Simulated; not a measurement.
# Tl4Li4N4, PBEsol: a self-consistent calculation at fixed positions

Program: an electronic-structure code (development build), plane waves with its own PAW datasets. The cell is a known structure type with other elements put in, at an estimated volume. It was generated, and needn't be a real material.

## Input

Lengths are in Å, energies in eV and positions fractional. Keys for the starting density, mixing and convergence are left out.

```yaml
crystal:
  lattice:
    - [5.572888, 0.0, 0.0]
    - [0.0, 5.842939, 0.0]
    - [1.494553, 0.0, 5.846155]
  atoms:
    - { symbol: Tl, position: [0.68802, 0.39152, 0.392] }
    - { symbol: Tl, position: [0.81198, 0.89152, 0.108] }
    - { symbol: Tl, position: [0.31198, 0.60848, 0.608] }
    - { symbol: Tl, position: [0.18802, 0.10848, 0.892] }
    - { symbol: Li, position: [0.23485, 0.54156, 0.08928] }
    - { symbol: Li, position: [0.26515, 0.04156, 0.41072] }
    - { symbol: Li, position: [0.76515, 0.45844, 0.91072] }
    - { symbol: Li, position: [0.73485, 0.95844, 0.58928] }
    - { symbol: "N", position: [0.95138, 0.19521, 0.1993] }
    - { symbol: "N", position: [0.54862, 0.69521, 0.3007] }
    - { symbol: "N", position: [0.04862, 0.80479, 0.8007] }
    - { symbol: "N", position: [0.45138, 0.30479, 0.6993] }
kpoints:
  mp_grid: { grid: [4, 3, 3], shift: [0.5, 0.5, 0.0] }
magnetization:
  spin_polarized: false
scf:
  occupations: { method: fermi_dirac }
  lower_state_search: "off"
hamiltonian:
  pseudopotentials: { kind: paw }
  xc: pbesol
basis:
  ecutwfc: 420
```

## Result

- Free energy: -47495.6478 eV per cell, -3957.9706 eV per atom (its zero depends on the PAW datasets)
- Energy extrapolated to zero smearing: -47495.5899 eV per cell
- Valence electrons: 84
- k-points at the start of the run: 12
- Spin: not polarised

Electrons near each atom are the smooth valence density's integral over a sphere (radii in Å: Tl 1.40, Li 1.40, N 1.02). The spheres may overlap, only waves up to 11 Å⁻¹ are summed, and the values aren't ionic charges.

| Atom | Electrons |
|---|---|
| Tl 1 | 11.97 |
| Tl 2 | 11.97 |
| Tl 3 | 11.97 |
| Tl 4 | 11.97 |
| Li 5 | 2.53 |
| Li 6 | 2.53 |
| Li 7 | 2.53 |
| Li 8 | 2.53 |
| N 9 | 4.94 |
| N 10 | 4.94 |
| N 11 | 4.94 |
| N 12 | 4.94 |

Long-wave Fourier components of the smooth valence density, as its integral over the cell times exp(-iG·r), in electrons:

| h k l | d, Å | Re | Im |
|---|---|---|---|
| 1 0 1 | 4.571 | 39.6 | 0.00 |
| 0 1 1 | 4.133 | 16.6 | 0.00 |
| 0 1 -1 | 4.133 | 16.6 | 0.00 |
| 1 1 0 | 3.965 | 14.8 | 0.00 |
| 1 -1 0 | 3.965 | 14.8 | 0.00 |
| 1 1 1 | 3.600 | -20.1 | 0.00 |
| 1 -1 1 | 3.600 | 20.1 | 0.00 |
| 1 0 -1 | 3.552 | -4.22 | 0.00 |
| 1 1 -1 | 3.035 | -2.15 | 0.00 |
| 1 -1 -1 | 3.035 | 2.15 | 0.00 |
| 0 0 2 | 2.923 | -2.04 | 0.00 |
| 0 2 0 | 2.921 | 1.29 | 0.00 |
| 2 0 0 | 2.700 | -13.8 | 0.00 |
| 0 1 2 | 2.614 | 9.20 | 0.00 |

This state isn't known to be the ground state.
